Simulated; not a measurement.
# AlEr, PBE: a self-consistent calculation at fixed positions

Program: an electronic-structure code (development build), plane waves with its own PAW datasets. The cell is a known structure type with other elements put in, at an estimated volume. It was generated, and needn't be a real material.

## Input

Lengths are in Å, energies in eV and positions fractional. Keys for the starting density, mixing and convergence are left out.

```yaml
crystal:
  lattice:
    - [0.0, 2.403325, 2.403325]
    - [2.403325, 0.0, 2.403325]
    - [2.403325, 2.403325, 0.0]
  atoms:
    - { symbol: Al, position: [0.5, 0.5, 0.5] }
    - { symbol: Er, position: [0.0, 0.0, 0.0] }
kpoints:
  mp_grid: { grid: [6, 6, 6], shift: [0.0, 0.0, 0.0] }
magnetization:
  spin_polarized: false
scf:
  occupations: { method: fermi_dirac }
  lower_state_search: "off"
hamiltonian:
  pseudopotentials: { kind: paw }
  xc: pbe
basis:
  ecutwfc: 420
```

## Result

- Free energy: -12618.5741 eV per cell, -6309.2870 eV per atom (its zero depends on the PAW datasets)
- Energy extrapolated to zero smearing: -12618.3720 eV per cell
- Valence electrons: 25
- k-points at the start of the run: 16
- Spin: not polarised

Electrons near each atom are the smooth valence density's integral over a sphere (radii in Å: Al 1.40, Er 1.40). The spheres may overlap, only waves up to 11 Å⁻¹ are summed, and the values aren't ionic charges.

| Atom | Electrons |
|---|---|
| Al 1 | 3.18 |
| Er 2 | 21.00 |

Long-wave Fourier components of the smooth valence density, as its integral over the cell times exp(-iG·r), in electrons:

| h k l | d, Å | Re | Im |
|---|---|---|---|
| 0 0 1 | 2.775 | 13.4 | 0.00 |
| 0 1 0 | 2.775 | 13.4 | 0.00 |
| 1 0 0 | 2.775 | 13.4 | 0.00 |
| 1 1 1 | 2.775 | 13.4 | 0.00 |
| 0 1 1 | 2.403 | 12.3 | 0.00 |
| 1 0 1 | 2.403 | 12.3 | 0.00 |
| 1 1 0 | 2.403 | 12.3 | 0.00 |
| 0 1 -1 | 1.699 | 8.02 | 0.00 |
| 1 0 -1 | 1.699 | 8.02 | 0.00 |
| 1 1 2 | 1.699 | 8.02 | 0.00 |
| 1 -1 0 | 1.699 | 8.02 | 0.00 |
| 1 2 1 | 1.699 | 8.02 | 0.00 |
| 2 1 1 | 1.699 | 8.02 | 0.00 |
| 0 1 2 | 1.449 | 6.31 | 0.00 |

This state isn't known to be the ground state.
